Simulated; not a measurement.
# Li2GeFP6, PBE: a self-consistent calculation at fixed positions

Program: an electronic-structure code (development build), plane waves with its own PAW datasets. The cell is a known structure type with other elements put in, at an estimated volume. It was generated, and needn't be a real material.

## Input

Lengths are in Å, energies in eV and positions fractional. Keys for the starting density, mixing and convergence are left out.

```yaml
crystal:
  lattice:
    - [2.751652, 4.765998, 0.0]
    - [-2.751652, 4.765998, 0.0]
    - [0.0, -3.177332, 5.263532]
  atoms:
    - { symbol: Li, position: [0.30167, 0.30167, 0.90501] }
    - { symbol: Li, position: [0.03233, 0.03233, 0.09699] }
    - { symbol: Ge, position: [0.50701, 0.50701, 0.52103] }
    - { symbol: F, position: [0.82695, 0.82695, 0.48085] }
    - { symbol: P, position: [0.873, 0.617, 0.725] }
    - { symbol: P, position: [0.235, 0.873, 0.725] }
    - { symbol: P, position: [0.617, 0.235, 0.725] }
    - { symbol: P, position: [0.103, 0.455, 0.275] }
    - { symbol: P, position: [0.717, 0.103, 0.275] }
    - { symbol: P, position: [0.455, 0.717, 0.275] }
kpoints:
  mp_grid: { grid: [4, 4, 4], shift: [0.0, 0.0, 0.5] }
magnetization:
  spin_polarized: false
scf:
  occupations: { method: gaussian, width: 0.0548 }
  lower_state_search: "off"
hamiltonian:
  pseudopotentials: { kind: paw }
  xc: pbe
basis:
  ecutwfc: 420
```

## Result

- Free energy: -10032.6827 eV per cell, -1003.2683 eV per atom (its zero depends on the PAW datasets)
- Energy extrapolated to zero smearing: -10032.6797 eV per cell
- Valence electrons: 57
- k-points at the start of the run: 12
- Spin: not polarised

Electrons near each atom are the smooth valence density's integral over a sphere (radii in Å: Li 1.40, Ge 1.40, F 0.96, P 1.39). The spheres may overlap, only waves up to 11 Å⁻¹ are summed, and the values aren't ionic charges.

| Atom | Electrons |
|---|---|
| Li 1 | 3.45 |
| Li 2 | 3.48 |
| Ge 3 | 14.95 |
| F 4 | 6.76 |
| P 5 | 4.64 |
| P 6 | 4.64 |
| P 7 | 4.64 |
| P 8 | 4.58 |
| P 9 | 4.58 |
| P 10 | 4.58 |

Long-wave Fourier components of the smooth valence density, as its integral over the cell times exp(-iG·r), in electrons:

| h k l | d, Å | Re | Im |
|---|---|---|---|
| 0 0 1 | 5.263 | -17.5 | 0.84 |
| 0 1 0 | 4.563 | -8.25 | 4.67 |
| 1 0 0 | 4.563 | -8.25 | 4.67 |
| 1 1 -1 | 4.563 | -8.25 | -4.67 |
| 0 1 -1 | 4.080 | 9.05 | -5.64 |
| 1 1 0 | 4.080 | 9.05 | 5.64 |
| 1 0 -1 | 4.080 | 9.05 | -5.64 |
| 0 1 1 | 3.040 | 9.14 | -9.12 |
| 1 0 1 | 3.040 | 9.14 | -9.12 |
| 1 1 -2 | 3.040 | 9.14 | 9.12 |
| 1 2 -1 | 2.752 | 13.8 | 0.02 |
| 1 -1 0 | 2.752 | 13.8 | 0.02 |
| 2 1 -1 | 2.752 | 13.8 | -0.02 |
| 0 1 -2 | 2.633 | -6.08 | 2.64 |

This state isn't known to be the ground state.
